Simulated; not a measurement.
# GeAu2Pr, PBE: a self-consistent calculation at fixed positions

Program: an electronic-structure code (development build), plane waves with its own PAW datasets. The cell is a known structure type with other elements put in, then strained and with its atoms displaced. It was generated, and needn't be a real material.

## Input

Lengths are in Å, energies in eV and positions fractional. Keys for the starting density, mixing and convergence are left out.

```yaml
crystal:
  lattice:
    - [0.003084, 3.502584, 3.599267]
    - [3.602927, 0.018207, 3.584144]
    - [3.54806, 3.432594, 0.073073]
  atoms:
    - { symbol: Ge, position: [0.01466, 0.018055, 0.983652], spin: 0.0 }
    - { symbol: Au, position: [0.258664, 0.246003, 0.243584], spin: 0.0 }
    - { symbol: Au, position: [0.761455, 0.737389, 0.733677], spin: 0.0 }
    - { symbol: Pr, position: [0.50457, 0.519066, 0.476354], spin: 2.0 }
kpoints:
  mp_grid: { grid: [5, 5, 5], shift: [0.0, 0.5, 0.5] }
magnetization:
  spin_polarized: true
scf:
  occupations: { method: gaussian, width: 0.2747 }
hamiltonian:
  pseudopotentials: { kind: paw }
  xc: pbe
basis:
  ecutwfc: 420
```

## Result

- Free energy: -37530.3851 eV per cell, -9382.5963 eV per atom (its zero depends on the PAW datasets)
- Energy extrapolated to zero smearing: -37530.2737 eV per cell
- Valence electrons: 65
- k-points at the start of the run: 63
- Spin: collinear
- Total spin moment of the cell: about 2.2 μB

Electrons near each atom are the smooth valence density's integral over a sphere (radii in Å: Ge 1.40, Au 1.40, Pr 1.40). The spheres may overlap, only waves up to 11 Å⁻¹ are summed, and the values aren't ionic charges. The spin moments are the program's own, from other spheres that don't overlap.

| Atom | Electrons | Spin moment, μB |
|---|---|---|
| Ge 1 | 12.63 | 0.01 |
| Au 2 | 17.86 | 0.00 |
| Au 3 | 17.85 | 0.00 |
| Pr 4 | 10.45 | 2.06 |

Long-wave Fourier components of the smooth valence density, as its integral over the cell times exp(-iG·r), in electrons:

| h k l | d, Å | Re | Im |
|---|---|---|---|
| 1 1 1 | 4.109 | 4.59 | -1.06 |
| 1 0 0 | 4.106 | 3.42 | -0.82 |
| 0 1 0 | 4.080 | 2.44 | -0.35 |
| 0 0 1 | 3.998 | 2.44 | -0.08 |
| 0 1 1 | 3.573 | -9.06 | -3.22 |
| 1 1 0 | 3.554 | -9.59 | -2.88 |
| 1 0 1 | 3.457 | -9.22 | 0.71 |
| 1 2 1 | 2.541 | 32.3 | -0.13 |
| 2 1 1 | 2.510 | 32.1 | -1.83 |
| 1 -1 0 | 2.504 | 32.0 | -1.69 |
| 1 0 -1 | 2.499 | 31.7 | -4.99 |
| 1 1 2 | 2.466 | 31.3 | 3.10 |
| 0 1 -1 | 2.447 | 31.0 | -3.21 |
| 0 2 1 | 2.161 | 5.98 | -0.43 |

This state isn't known to be the ground state. An open f shell has many self-consistent states, and a run often ends in a higher one.
